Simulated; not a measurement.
# In2SrTe4, PBE: a self-consistent calculation at fixed positions

Program: an electronic-structure code (development build), plane waves with its own PAW datasets. The cell is a known structure type with other elements put in, at an estimated volume. It was generated, and needn't be a real material.

## Input

Lengths are in Å, energies in eV and positions fractional. Keys for the starting density, mixing and convergence are left out.

```yaml
crystal:
  lattice:
    - [0.0, 6.301108, 0.0]
    - [6.301108, 0.0, 0.0]
    - [3.150554, 3.150554, -6.300089]
  atoms:
    - { symbol: In, position: [0.75, 0.25, 0.5] }
    - { symbol: Sr, position: [0.0, 0.0, 0.0] }
    - { symbol: Te, position: [0.365, 0.405, 0.73] }
    - { symbol: Te, position: [0.595, 0.095, 0.27] }
    - { symbol: Te, position: [0.905, 0.865, 0.73] }
    - { symbol: Te, position: [0.135, 0.635, 0.27] }
    - { symbol: In, position: [0.5, 0.5, 0.0] }
kpoints:
  mp_grid: { grid: [3, 3, 3], shift: [0.0, 0.0, 0.0] }
magnetization:
  spin_polarized: false
scf:
  occupations: { method: gaussian, width: 0.0413 }
  lower_state_search: "off"
hamiltonian:
  pseudopotentials: { kind: paw }
  xc: pbe
basis:
  ecutwfc: 420
```

## Result

- Free energy: -42662.2933 eV per cell, -6094.6133 eV per atom (its zero depends on the PAW datasets)
- Energy extrapolated to zero smearing: -42662.2933 eV per cell
- Valence electrons: 100
- k-points at the start of the run: 6
- Spin: not polarised

Electrons near each atom are the smooth valence density's integral over a sphere (radii in Å: In 1.40, Sr 1.40, Te 1.40). The spheres may overlap, only waves up to 11 Å⁻¹ are summed, and the values aren't ionic charges.

| Atom | Electrons |
|---|---|
| In 1 | 11.44 |
| Sr 2 | 8.35 |
| Te 3 | 14.22 |
| Te 4 | 14.22 |
| Te 5 | 14.22 |
| Te 6 | 14.22 |
| In 7 | 11.44 |

Long-wave Fourier components of the smooth valence density, as its integral over the cell times exp(-iG·r), in electrons:

| h k l | d, Å | Re | Im |
|---|---|---|---|
| 0 0 1 | 6.300 | 0.98 | 0.00 |
| 0 1 0 | 5.636 | -3.13 | -5.65 |
| 0 1 1 | 5.636 | -3.13 | 5.65 |
| 1 0 0 | 5.636 | -3.13 | 5.65 |
| 1 0 1 | 5.636 | -3.13 | -5.65 |
| 1 1 1 | 4.456 | 5.90 | 0.00 |
| 1 -1 0 | 4.456 | 5.90 | 0.00 |
| 1 1 0 | 3.638 | 23.2 | 42.9 |
| 1 1 2 | 3.638 | 23.2 | -42.9 |
| 1 -1 1 | 3.638 | 23.2 | 42.9 |
| 1 -1 -1 | 3.638 | 23.2 | -42.9 |
| 0 1 2 | 3.495 | -2.89 | -11.3 |
| 0 1 -1 | 3.495 | -2.89 | 11.3 |
| 1 0 2 | 3.495 | -2.89 | 11.3 |

This state isn't known to be the ground state.
